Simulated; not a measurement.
# N6Si8Cl2, a composed functional: a self-consistent calculation at fixed positions

Program: an electronic-structure code (development build), plane waves with its own PAW datasets. The cell is a known structure type with other elements put in, at an estimated volume, with no exact symmetry. It was generated, and needn't be a real material.

## Input

Lengths are in Å, energies in eV and positions fractional. Keys for the starting density, mixing and convergence are left out.

```yaml
crystal:
  lattice:
    - [-3.57774018, 3.64668793, 4.81575606]
    - [3.54966909, -3.51416753, 4.69993043]
    - [3.4282165, 3.36464385, -4.72017658]
  atoms:
    - { symbol: "N", position: [0.251059, 0.253097, 0.00376] }
    - { symbol: "N", position: [0.749307, 0.751148, 0.99526] }
    - { symbol: "N", position: [0.669403, 0.835976, 0.504044] }
    - { symbol: "N", position: [0.838437, 0.342582, 0.178006] }
    - { symbol: "N", position: [0.343691, 0.162434, 0.506367] }
    - { symbol: "N", position: [0.153021, 0.653934, 0.820171] }
    - { symbol: Si, position: [0.350009, 0.563983, 0.507196] }
    - { symbol: Si, position: [0.554615, 0.051692, 0.209279] }
    - { symbol: Si, position: [0.064503, 0.846394, 0.508248] }
    - { symbol: Si, position: [0.843072, 0.337443, 0.792765] }
    - { symbol: Si, position: [0.170006, 0.664796, 0.224365] }
    - { symbol: Si, position: [0.94979, 0.167476, 0.50988] }
    - { symbol: Si, position: [0.451339, 0.943546, 0.79042] }
    - { symbol: Si, position: [0.659375, 0.451342, 0.492741] }
    - { symbol: Cl, position: [0.997337, 0.996943, 0.001737] }
    - { symbol: Cl, position: [0.497223, 0.501697, 0.005271] }
kpoints:
  mp_grid: { grid: [3, 3, 4], shift: [0.5, 0.5, 0.5] }
magnetization:
  spin_polarized: false
scf:
  occupations: { method: fermi_dirac }
  lower_state_search: "off"
hamiltonian:
  pseudopotentials: { kind: paw }
  xc: { exchange: r2scan, correlation: pbe }
basis:
  ecutwfc: 500
```

## Result

- Free energy: -9553.3817 eV per cell, -597.0864 eV per atom (its zero depends on the PAW datasets)
- Energy extrapolated to zero smearing: -9553.2258 eV per cell
- Valence electrons: 76
- k-points at the start of the run: 18
- Spin: not polarised

Electrons near each atom are the smooth valence density's integral over a sphere (radii in Å: N 1.02, Si 1.40, Cl 1.28). The spheres may overlap, only waves up to 11 Å⁻¹ are summed, and the values aren't ionic charges.

| Atom | Electrons |
|---|---|
| N 1 | 4.34 |
| N 2 | 4.33 |
| N 3 | 4.28 |
| N 4 | 4.28 |
| N 5 | 4.27 |
| N 6 | 4.28 |
| Si 7 | 3.48 |
| Si 8 | 3.40 |
| Si 9 | 3.35 |
| Si 10 | 3.32 |
| Si 11 | 3.45 |
| Si 12 | 3.33 |
| Si 13 | 3.54 |
| Si 14 | 3.26 |
| Cl 15 | 6.02 |
| Cl 16 | 6.02 |

Long-wave Fourier components of the smooth valence density, as its integral over the cell times exp(-iG·r), in electrons:

| h k l | d, Å | Re | Im |
|---|---|---|---|
| 1 0 0 | 5.716 | -0.11 | 0.13 |
| 1 0 -1 | 5.637 | 0.12 | -0.25 |
| 0 1 0 | 5.611 | -0.29 | 0.36 |
| 0 1 -1 | 5.568 | 0.20 | -0.60 |
| 1 -1 0 | 5.051 | 7.04 | 0.28 |
| 0 0 1 | 4.840 | 7.00 | 0.30 |
| 1 1 -1 | 4.756 | 4.17 | 1.24 |
| 2 0 -1 | 3.504 | 0.74 | -0.24 |
| 1 -1 1 | 3.502 | 6.29 | 0.28 |
| 1 -1 -1 | 3.486 | 6.68 | 0.31 |
| 0 2 -1 | 3.423 | 0.52 | 0.82 |
| 1 1 0 | 3.419 | 0.12 | 0.22 |
| 1 1 -2 | 3.366 | 0.33 | 0.31 |
| 2 -1 0 | 3.045 | -8.55 | 0.31 |

This state isn't known to be the ground state.
